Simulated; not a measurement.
# Pr2Au2K2O6, PBE: a self-consistent calculation at fixed positions

Program: an electronic-structure code (development build), plane waves with its own PAW datasets. The cell is a known structure type with other elements put in, then strained and with its atoms displaced. It was generated, and needn't be a real material.

## Input

Lengths are in Å, energies in eV and positions fractional. Keys for the starting density, mixing and convergence are left out.

```yaml
crystal:
  lattice:
    - [-0.022325, 4.049914, 0.037545]
    - [6.812742, -2.062363, -0.050625]
    - [2.015362, -0.078532, -7.347093]
  atoms:
    - { symbol: Pr, position: [0.650813, 0.311023, 0.910504] }
    - { symbol: Pr, position: [0.357313, 0.696124, 0.079098] }
    - { symbol: Au, position: [0.011793, 0.00675, 0.238046] }
    - { symbol: Au, position: [0.015189, 0.995656, 0.777515] }
    - { symbol: K, position: [0.358659, 0.719959, 0.56967] }
    - { symbol: K, position: [0.645266, 0.274562, 0.433536] }
    - { symbol: O, position: [0.819947, 0.666877, 0.867156] }
    - { symbol: O, position: [0.173661, 0.350716, 0.130961] }
    - { symbol: O, position: [0.485966, 0.99943, 0.811496] }
    - { symbol: O, position: [0.512073, 0.022004, 0.188725] }
    - { symbol: O, position: [0.163416, 0.301659, 0.730429] }
    - { symbol: O, position: [0.848603, 0.699355, 0.273475] }
kpoints:
  mp_grid: { grid: [5, 3, 3], shift: [0.0, 0.0, 0.0] }
magnetization:
  spin_polarized: false
scf:
  occupations: { method: fermi_dirac }
  lower_state_search: "off"
hamiltonian:
  pseudopotentials: { kind: paw }
  xc: pbe
basis:
  ecutwfc: 420
```

## Result

- Free energy: -46651.8861 eV per cell, -3887.6572 eV per atom (its zero depends on the PAW datasets)
- Energy extrapolated to zero smearing: -46651.4029 eV per cell
- Valence electrons: 118
- k-points at the start of the run: 23
- Spin: not polarised

Electrons near each atom are the smooth valence density's integral over a sphere (radii in Å: Pr 1.40, Au 1.40, K 1.40, O 0.95). The spheres may overlap, only waves up to 11 Å⁻¹ are summed, and the values aren't ionic charges.

| Atom | Electrons |
|---|---|
| Pr 1 | 10.42 |
| Pr 2 | 10.41 |
| Au 3 | 18.09 |
| Au 4 | 18.25 |
| K 5 | 7.85 |
| K 6 | 7.86 |
| O 7 | 5.60 |
| O 8 | 5.58 |
| O 9 | 5.74 |
| O 10 | 5.68 |
| O 11 | 5.64 |
| O 12 | 5.61 |

Long-wave Fourier components of the smooth valence density, as its integral over the cell times exp(-iG·r), in electrons:

| h k l | d, Å | Re | Im |
|---|---|---|---|
| 0 0 1 | 7.337 | 19.4 | 0.56 |
| 0 1 0 | 6.551 | 25.3 | -0.56 |
| 0 1 1 | 5.708 | 5.88 | -0.02 |
| 0 1 -1 | 4.341 | -3.22 | 0.54 |
| 1 -1 0 | 3.875 | 13.1 | -2.44 |
| 1 0 0 | 3.862 | 11.1 | -2.18 |
| 0 0 2 | 3.668 | -29.0 | 3.11 |
| 0 1 2 | 3.646 | -24.5 | 3.99 |
| 1 -1 -1 | 3.573 | 0.58 | -0.43 |
| 1 0 1 | 3.508 | 1.97 | -1.29 |
| 0 2 1 | 3.344 | 1.12 | -0.30 |
| 1 0 -1 | 3.334 | 0.14 | 0.34 |
| 1 -1 1 | 3.297 | 4.53 | 0.23 |
| 0 2 0 | 3.275 | 3.16 | -1.08 |

This state isn't known to be the ground state.
